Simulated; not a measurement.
# LaBi2Cu4I, B3LYP5: a self-consistent calculation at fixed positions

Program: an electronic-structure code (development build), plane waves with its own PAW datasets. The cell is a known structure type with other elements put in, at an estimated volume. It was generated, and needn't be a real material.

## Input

Lengths are in Å, energies in eV and positions fractional. Keys for the starting density, mixing and convergence are left out.

```yaml
crystal:
  lattice:
    - [4.258201, 0.0, 0.0]
    - [0.0, 4.258201, 0.0]
    - [0.0, 0.0, 10.276727]
  atoms:
    - { symbol: La, position: [0.0, 0.0, 0.0] }
    - { symbol: Bi, position: [0.5, 0.5, 0.7344] }
    - { symbol: Bi, position: [0.5, 0.5, 0.2656] }
    - { symbol: Cu, position: [0.5, 0.0, 0.847] }
    - { symbol: Cu, position: [0.0, 0.5, 0.847] }
    - { symbol: Cu, position: [0.5, 0.0, 0.153] }
    - { symbol: Cu, position: [0.0, 0.5, 0.153] }
    - { symbol: I, position: [0.0, 0.0, 0.5] }
kpoints:
  mp_grid: { grid: [3, 3, 1], shift: [0, 0, 0] }
magnetization:
  spin_polarized: false
scf:
  occupations: { method: methfessel_paxton, width: 0.0536 }
hamiltonian:
  pseudopotentials: { kind: paw }
  xc: b3lyp5
basis:
  ecutwfc: 420
```

## Result

The hybrid ran on the mesh above. Its free energy and density were then corrected to a 4×4×2 mesh, by adding the change that a BLYP run showed between the two meshes.

- Free energy: -65098.1518 eV per cell, -8137.2690 eV per atom (its zero depends on the PAW datasets)
- Valence electrons: 134
- k-points at the start of the run: 3
- Spin: not polarised

Electrons near each atom are the smooth valence density's integral over a sphere (radii in Å: La 1.40, Bi 1.40, Cu 1.40, I 1.40). The spheres may overlap, only waves up to 11 Å⁻¹ are summed, and the values aren't ionic charges.

| Atom | Electrons |
|---|---|
| La 1 | 8.62 |
| Bi 2 | 13.14 |
| Bi 3 | 13.14 |
| Cu 4 | 18.97 |
| Cu 5 | 18.97 |
| Cu 6 | 18.97 |
| Cu 7 | 18.97 |
| I 8 | 15.11 |

Long-wave Fourier components of the smooth valence density, as its integral over the cell times exp(-iG·r), in electrons:

| h k l | d, Å | Re | Im |
|---|---|---|---|
| 0 0 1 | 10.277 | 33.3 | 0.00 |
| 0 0 2 | 5.138 | -25.1 | 0.00 |
| 0 1 0 | 4.258 | -2.00 | 0.00 |
| 1 0 0 | 4.258 | -2.00 | 0.00 |
| 0 1 1 | 3.934 | -4.65 | 0.00 |
| 0 1 -1 | 3.934 | -4.65 | 0.00 |
| 1 0 1 | 3.934 | -4.65 | 0.00 |
| 1 0 -1 | 3.934 | -4.65 | 0.00 |
| 0 0 3 | 3.426 | -60.9 | 0.00 |
| 0 1 2 | 3.279 | 32.5 | 0.00 |
| 0 1 -2 | 3.279 | 32.5 | 0.00 |
| 1 0 2 | 3.279 | 32.5 | 0.00 |
| 1 0 -2 | 3.279 | 32.5 | 0.00 |
| 1 1 0 | 3.011 | -28.5 | 0.00 |

This state isn't known to be the ground state.
